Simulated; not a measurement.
# O6F2Be4B2, PBE: a self-consistent calculation at fixed positions

Program: an electronic-structure code (development build), plane waves with its own PAW datasets. The cell is strained, with displaced atoms. It was generated, and needn't be a real material.

## Input

Lengths are in Å, energies in eV and positions fractional. Keys for the starting density, mixing and convergence are left out.

```yaml
crystal:
  lattice:
    - [3.924663, 2.197929, -0.067036]
    - [3.942445, -2.228721, -0.032695]
    - [2.722696, 0.054096, -8.373743]
  atoms:
    - { symbol: O, position: [0.05852, 0.944618, 0.252093] }
    - { symbol: O, position: [0.922337, 0.069869, 0.743682] }
    - { symbol: F, position: [0.509391, 0.988697, 0.999638] }
    - { symbol: F, position: [0.987413, 0.513057, 0.497951] }
    - { symbol: Be, position: [0.437234, 0.939418, 0.178375] }
    - { symbol: Be, position: [0.051573, 0.570643, 0.314749] }
    - { symbol: Be, position: [0.553142, 0.060511, 0.821032] }
    - { symbol: Be, position: [0.902017, 0.448187, 0.684903] }
    - { symbol: B, position: [0.742424, 0.263881, 0.250441] }
    - { symbol: B, position: [0.250445, 0.765336, 0.746129] }
    - { symbol: O, position: [0.590482, 0.725661, 0.751172] }
    - { symbol: O, position: [0.263689, 0.451233, 0.735187] }
    - { symbol: O, position: [0.432571, 0.239943, 0.24487] }
    - { symbol: O, position: [0.747622, 0.573184, 0.255579] }
kpoints:
  mp_grid: { grid: [5, 5, 2], shift: [0.5, 0.0, 0.5] }
magnetization:
  spin_polarized: false
scf:
  occupations: { method: fermi_dirac }
  lower_state_search: "off"
hamiltonian:
  pseudopotentials: { kind: paw }
  xc: pbe
basis:
  ecutwfc: 420
```

## Result

- Free energy: -5721.6707 eV per cell, -408.6908 eV per atom (its zero depends on the PAW datasets)
- Energy extrapolated to zero smearing: -5721.6707 eV per cell
- Valence electrons: 64
- k-points at the start of the run: 25
- Spin: not polarised

Electrons near each atom are the smooth valence density's integral over a sphere (radii in Å: O 0.95, F 0.96, Be 1.31, B 1.15). The spheres may overlap, only waves up to 11 Å⁻¹ are summed, and the values aren't ionic charges.

| Atom | Electrons |
|---|---|
| O 1 | 5.97 |
| O 2 | 5.98 |
| F 3 | 6.86 |
| F 4 | 6.84 |
| Be 5 | 5.20 |
| Be 6 | 4.91 |
| Be 7 | 4.77 |
| Be 8 | 5.40 |
| B 9 | 4.63 |
| B 10 | 4.71 |
| O 11 | 6.00 |
| O 12 | 5.90 |
| O 13 | 5.91 |
| O 14 | 5.96 |

Long-wave Fourier components of the smooth valence density, as the integral over the cell of the density times exp(-iG·r), in electrons:

| h k l | d, Å | Re | Im |
|---|---|---|---|
| 0 0 1 | 8.338 | -0.83 | -0.10 |
| 0 0 2 | 4.169 | -24.8 | -1.06 |
| 1 1 1 | 3.900 | -0.84 | 1.29 |
| 0 1 0 | 3.826 | -0.51 | 1.27 |
| 1 0 0 | 3.785 | -0.34 | 2.23 |
| 1 1 0 | 3.725 | -8.72 | 0.01 |
| 1 0 1 | 3.701 | -10.6 | -0.40 |
| 0 1 1 | 3.696 | 9.13 | -1.41 |
| 1 1 2 | 3.367 | -15.1 | -0.47 |
| 0 1 -1 | 3.293 | 16.7 | 1.09 |
| 1 0 -1 | 3.238 | -15.2 | 0.37 |
| 1 0 2 | 3.087 | -0.93 | -0.26 |
| 0 1 2 | 3.059 | -0.49 | 0.70 |
| 1 1 -1 | 3.055 | 0.29 | -1.61 |

This state isn't known to be the ground state.
